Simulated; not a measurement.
# Sr2Co2F8, a composed functional: a self-consistent calculation at fixed positions

Program: an electronic-structure code (development build), plane waves with its own PAW datasets. The cell is a known structure type with other elements put in, then strained and with its atoms displaced. It was generated, and needn't be a real material.

## Input

Lengths are in Å, energies in eV and positions fractional. Keys for the starting density, mixing and convergence are left out.

```yaml
crystal:
  lattice:
    - [3.85586, -0.00017, -3.3e-05]
    - [1.928243, -7.094864, -0.000433]
    - [4.7e-05, -0.000324, -5.524086]
  atoms:
    - { symbol: Sr, position: [0.384713, 0.347596, 0.951032] }
    - { symbol: Sr, position: [0.680632, 0.669643, 0.482173] }
    - { symbol: Co, position: [0.973796, 0.156036, 0.430583] }
    - { symbol: Co, position: [0.119346, 0.839066, 0.915505] }
    - { symbol: F, position: [0.805879, 0.325037, 0.710557] }
    - { symbol: F, position: [0.125077, 0.691037, 0.169845] }
    - { symbol: F, position: [0.081258, 0.901794, 0.562061] }
    - { symbol: F, position: [0.991167, 0.05286, 0.064715] }
    - { symbol: F, position: [0.806499, 0.42583, 0.180518] }
    - { symbol: F, position: [0.211034, 0.593353, 0.704918] }
    - { symbol: F, position: [0.411107, 0.190067, 0.372503] }
    - { symbol: F, position: [0.579905, 0.848032, 0.872556] }
kpoints:
  mp_grid: { grid: [5, 3, 3], shift: [0.5, 0.5, 0.5] }
magnetization:
  spin_polarized: false
scf:
  occupations: { method: fermi_dirac, width: 0.0153 }
  lower_state_search: "off"
hamiltonian:
  pseudopotentials: { kind: paw }
  xc: { exchange: { rpbe: 0.43, b88: 0.57 }, correlation: lda }
basis:
  ecutwfc: 420
```

## Result

- Free energy: -24081.7391 eV per cell, -2006.8116 eV per atom (its zero depends on the PAW datasets)
- Energy extrapolated to zero smearing: -24081.7297 eV per cell
- Valence electrons: 110
- k-points at the start of the run: 23
- Spin: not polarised

Electrons near each atom are the smooth valence density's integral over a sphere (radii in Å: Sr 1.40, Co 1.39, F 0.96). The spheres may overlap, only waves up to 11 Å⁻¹ are summed, and the values aren't ionic charges.

| Atom | Electrons |
|---|---|
| Sr 1 | 8.30 |
| Sr 2 | 8.11 |
| Co 3 | 16.90 |
| Co 4 | 17.99 |
| F 5 | 6.82 |
| F 6 | 6.81 |
| F 7 | 6.78 |
| F 8 | 6.81 |
| F 9 | 6.79 |
| F 10 | 6.83 |
| F 11 | 6.78 |
| F 12 | 6.80 |

Long-wave Fourier components of the smooth valence density, as its integral over the cell times exp(-iG·r), in electrons:

| h k l | d, Å | Re | Im |
|---|---|---|---|
| 0 1 0 | 7.095 | 9.47 | 2.60 |
| 0 0 1 | 5.524 | 1.55 | 3.53 |
| 0 1 1 | 4.359 | -15.2 | 14.5 |
| 0 1 -1 | 4.358 | 13.5 | 15.4 |
| 1 1 0 | 3.721 | 29.3 | -4.65 |
| 1 0 0 | 3.721 | 27.5 | -7.32 |
| 0 2 0 | 3.547 | -17.5 | 3.80 |
| 1 1 1 | 3.086 | -1.56 | 18.6 |
| 1 1 -1 | 3.086 | 10.1 | 8.15 |
| 1 0 -1 | 3.086 | -7.66 | -5.43 |
| 1 0 1 | 3.086 | 2.80 | -13.5 |
| 1 2 0 | 2.989 | 0.49 | -2.67 |
| 1 -1 0 | 2.989 | 1.19 | -8.03 |
| 0 2 1 | 2.985 | -16.8 | 26.1 |

This state isn't known to be the ground state.
